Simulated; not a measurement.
# As4Mn4, PBEsol: a self-consistent calculation at fixed positions

Program: an electronic-structure code (development build), plane waves with its own PAW datasets. The cell matches entry 1532165 of the Crystallography Open Database, at 1.044 times its volume per atom.

## Input

Lengths are in Å, energies in eV and positions fractional. Keys for the starting density, mixing and convergence are left out.

```yaml
crystal:
  lattice:
    - [5.80648378, 0.0, 0.0]
    - [0.0, 3.72573917, 0.0]
    - [0.0, 0.0, 6.45965234]
  atoms:
    - { symbol: As, position: [0.2745, 0.25, 0.9184] }
    - { symbol: As, position: [0.2255, 0.75, 0.4184] }
    - { symbol: As, position: [0.7745, 0.25, 0.5816] }
    - { symbol: As, position: [0.7255, 0.75, 0.0816] }
    - { symbol: Mn, position: [0.9953, 0.25, 0.2229] }
    - { symbol: Mn, position: [0.5047, 0.75, 0.7229] }
    - { symbol: Mn, position: [0.4953, 0.25, 0.2771] }
    - { symbol: Mn, position: [0.0047, 0.75, 0.7771] }
kpoints:
  mp_grid: { grid: [3, 5, 3], shift: [0.0, 0.0, 0.0] }
magnetization:
  spin_polarized: false
scf:
  occupations: { method: tetrahedron }
  lower_state_search: "off"
hamiltonian:
  pseudopotentials: { kind: paw }
  xc: pbesol
basis:
  ecutwfc: 420
```

## Result

- Free energy: -34724.7288 eV per cell, -4340.5911 eV per atom (its zero depends on the PAW datasets)
- Valence electrons: 120
- k-points at the start of the run: 12
- Spin: not polarised

Electrons near each atom are the smooth valence density's integral over a sphere (radii in Å: As 1.40, Mn 1.40). The spheres may overlap, only waves up to 11 Å⁻¹ are summed, and the values aren't ionic charges.

| Atom | Electrons |
|---|---|
| As 1 | 14.05 |
| As 2 | 14.05 |
| As 3 | 14.05 |
| As 4 | 14.05 |
| Mn 5 | 14.40 |
| Mn 6 | 14.40 |
| Mn 7 | 14.40 |
| Mn 8 | 14.40 |

Long-wave Fourier components of the smooth valence density, as its integral over the cell times exp(-iG·r), in electrons:

| h k l | d, Å | Re | Im |
|---|---|---|---|
| 1 0 1 | 4.318 | 1.91 | 0.00 |
| 1 0 -1 | 4.318 | 1.91 | 0.00 |
| 0 0 2 | 3.230 | -19.1 | 0.00 |
| 0 1 1 | 3.227 | -22.1 | 0.00 |
| 0 1 -1 | 3.227 | 22.1 | 0.00 |
| 2 0 0 | 2.903 | 3.20 | 0.00 |
| 1 0 2 | 2.822 | 32.7 | 0.00 |
| 1 0 -2 | 2.822 | -32.7 | 0.00 |
| 1 1 1 | 2.821 | -32.8 | 0.00 |
| 1 1 -1 | 2.821 | -32.8 | 0.00 |
| 1 -1 1 | 2.821 | 32.8 | 0.00 |
| 1 -1 -1 | 2.821 | 32.8 | 0.00 |
| 2 0 1 | 2.648 | -3.23 | 0.00 |
| 2 0 -1 | 2.648 | 3.23 | 0.00 |

This state isn't known to be the ground state.
